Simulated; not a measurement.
# Ho2In2F4O2, PBE: a self-consistent calculation at fixed positions

Program: an electronic-structure code (development build), plane waves with its own PAW datasets. The cell is a known structure type with other elements put in, at an estimated volume. It was generated, and needn't be a real material.

## Input

Lengths are in Å, energies in eV and positions fractional. Keys for the starting density, mixing and convergence are left out.

```yaml
crystal:
  lattice:
    - [3.68300284, 0.0, 0.0]
    - [0.0, 3.66734861, 0.0]
    - [0.0, 0.0, 11.44421073]
  atoms:
    - { symbol: Ho, position: [0.25, 0.25, 0.0981] }
    - { symbol: Ho, position: [0.75, 0.75, 0.9019] }
    - { symbol: In, position: [0.25, 0.25, 0.6077] }
    - { symbol: In, position: [0.75, 0.75, 0.3923] }
    - { symbol: F, position: [0.25, 0.25, 0.4118] }
    - { symbol: F, position: [0.75, 0.75, 0.5882] }
    - { symbol: F, position: [0.25, 0.25, 0.7903] }
    - { symbol: F, position: [0.75, 0.75, 0.2097] }
    - { symbol: O, position: [0.75, 0.25, 0.0] }
    - { symbol: O, position: [0.25, 0.75, 0.0] }
kpoints:
  mp_grid: { grid: [5, 5, 2], shift: [0.0, 0.0, 0.0] }
magnetization:
  spin_polarized: true
scf:
  occupations: { method: gaussian, width: 0.0795 }
hamiltonian:
  pseudopotentials: { kind: paw }
  xc: pbe
basis:
  ecutwfc: 420
```

## Result

- Free energy: -38210.8098 eV per cell, -3821.0810 eV per atom (its zero depends on the PAW datasets)
- Energy extrapolated to zero smearing: -38210.7909 eV per cell
- Valence electrons: 108
- k-points at the start of the run: 26 (the crystal's symmetry wasn't imposed)
- Spin: collinear
- Total spin moment of the cell: about 7.5 μB

Electrons near each atom are the smooth valence density's integral over a sphere (radii in Å: Ho 1.40, In 1.40, F 0.96, O 0.95). The spheres may overlap, only waves up to 11 Å⁻¹ are summed, and the values aren't ionic charges. The spin moments are the program's own, from other spheres that don't overlap.

| Atom | Electrons | Spin moment, μB |
|---|---|---|
| Ho 1 | 19.17 | 3.65 |
| Ho 2 | 19.17 | 3.65 |
| In 3 | 11.43 | 0.00 |
| In 4 | 11.43 | 0.00 |
| F 5 | 6.67 | 0.00 |
| F 6 | 6.67 | 0.00 |
| F 7 | 6.70 | 0.00 |
| F 8 | 6.70 | 0.00 |
| O 9 | 5.85 | 0.03 |
| O 10 | 5.85 | 0.03 |

Long-wave Fourier components of the smooth valence density, as its integral over the cell times exp(-iG·r), in electrons:

| h k l | d, Å | Re | Im |
|---|---|---|---|
| 0 0 1 | 11.444 | 17.1 | 0.00 |
| 0 0 2 | 5.722 | 22.5 | 0.00 |
| 0 0 3 | 3.815 | 2.68 | 0.00 |
| 1 0 1 | 3.506 | -1.23 | 0.00 |
| 1 0 -1 | 3.506 | 1.23 | 0.00 |
| 0 1 1 | 3.492 | -1.24 | 0.00 |
| 0 1 -1 | 3.492 | 1.24 | 0.00 |
| 1 0 2 | 3.097 | -25.8 | 0.00 |
| 1 0 -2 | 3.097 | 25.8 | 0.00 |
| 0 1 2 | 3.088 | -25.8 | 0.00 |
| 0 1 -2 | 3.088 | 25.8 | 0.00 |
| 0 0 4 | 2.861 | -25.7 | 0.00 |
| 1 0 3 | 2.650 | -29.3 | 0.00 |
| 1 0 -3 | 2.650 | 29.3 | 0.00 |

This state isn't known to be the ground state. An open f shell has many self-consistent states, and a run often ends in a higher one.
